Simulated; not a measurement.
# Ta2S4Sn2, a composed functional: a self-consistent calculation at fixed positions

Program: an electronic-structure code (development build), plane waves with its own PAW datasets. The cell is strained, with displaced atoms. It was generated, and needn't be a real material.

## Input

Lengths are in Å, energies in eV and positions fractional. Keys for the starting density, mixing and convergence are left out.

```yaml
crystal:
  lattice:
    - [1.648059, 2.884466, 0.002723]
    - [-1.641356, 2.880597, 0.007205]
    - [-0.02365, 0.03024, 17.322987]
  atoms:
    - { symbol: Ta, position: [0.333035, 0.331302, 0.25059] }
    - { symbol: Ta, position: [0.65902, 0.659631, 0.74699] }
    - { symbol: S, position: [0.003492, 0.989886, 0.159161] }
    - { symbol: S, position: [0.987829, 0.995299, 0.659544] }
    - { symbol: S, position: [0.994733, 0.997781, 0.338132] }
    - { symbol: S, position: [0.004982, 0.99621, 0.839579] }
    - { symbol: Sn, position: [0.000391, 0.002782, 0.998504] }
    - { symbol: Sn, position: [0.986248, 0.017636, 0.501305] }
kpoints:
  mp_grid: { grid: [4, 4, 1], shift: [0, 0, 0] }
magnetization:
  spin_polarized: false
scf:
  occupations: { method: fermi_dirac }
hamiltonian:
  pseudopotentials: { kind: paw }
  xc:
    exchange: pbe
    correlation: pbe
    exx: { coeff: 0.187, omega: 0.255 }
basis:
  ecutwfc: 420
```

## Result

The hybrid ran on the mesh above. Its free energy and density were then corrected to a 6×6×1 mesh, by adding the change that a PBE run showed between the two meshes.

- Free energy: -35536.5716 eV per cell, -4442.0715 eV per atom (its zero depends on the PAW datasets)
- Valence electrons: 78
- k-points at the start of the run: 10
- Spin: not polarised

Electrons near each atom are the smooth valence density's integral over a sphere (radii in Å: Ta 1.40, S 1.32, Sn 1.40). The spheres may overlap, only waves up to 11 Å⁻¹ are summed, and the values aren't ionic charges.

| Atom | Electrons |
|---|---|
| Ta 1 | 11.38 |
| Ta 2 | 11.37 |
| S 3 | 5.55 |
| S 4 | 5.62 |
| S 5 | 5.60 |
| S 6 | 5.54 |
| Sn 7 | 12.09 |
| Sn 8 | 12.09 |

Long-wave Fourier components of the smooth valence density, as the integral over the cell of the density times exp(-iG·r), in electrons:

| h k l | d, Å | Re | Im |
|---|---|---|---|
| 0 0 1 | 17.323 | -0.23 | 0.22 |
| 0 0 2 | 8.661 | -7.21 | -0.43 |
| 0 0 3 | 5.774 | 0.71 | 0.72 |
| 0 0 4 | 4.331 | 28.6 | 0.37 |
| 0 0 5 | 3.465 | -1.04 | 0.73 |
| 0 0 6 | 2.887 | 13.1 | -0.18 |
| 1 1 0 | 2.882 | 19.5 | -0.20 |
| 1 0 0 | 2.860 | 18.6 | 0.62 |
| 0 1 0 | 2.854 | 18.7 | -0.86 |
| 1 1 1 | 2.845 | 10.9 | 0.66 |
| 1 1 -1 | 2.842 | -10.7 | -0.72 |
| 1 0 -1 | 2.822 | 10.5 | -0.82 |
| 1 0 1 | 2.821 | -10.3 | -1.10 |
| 0 1 1 | 2.818 | -10.2 | 0.52 |

This state isn't known to be the ground state.
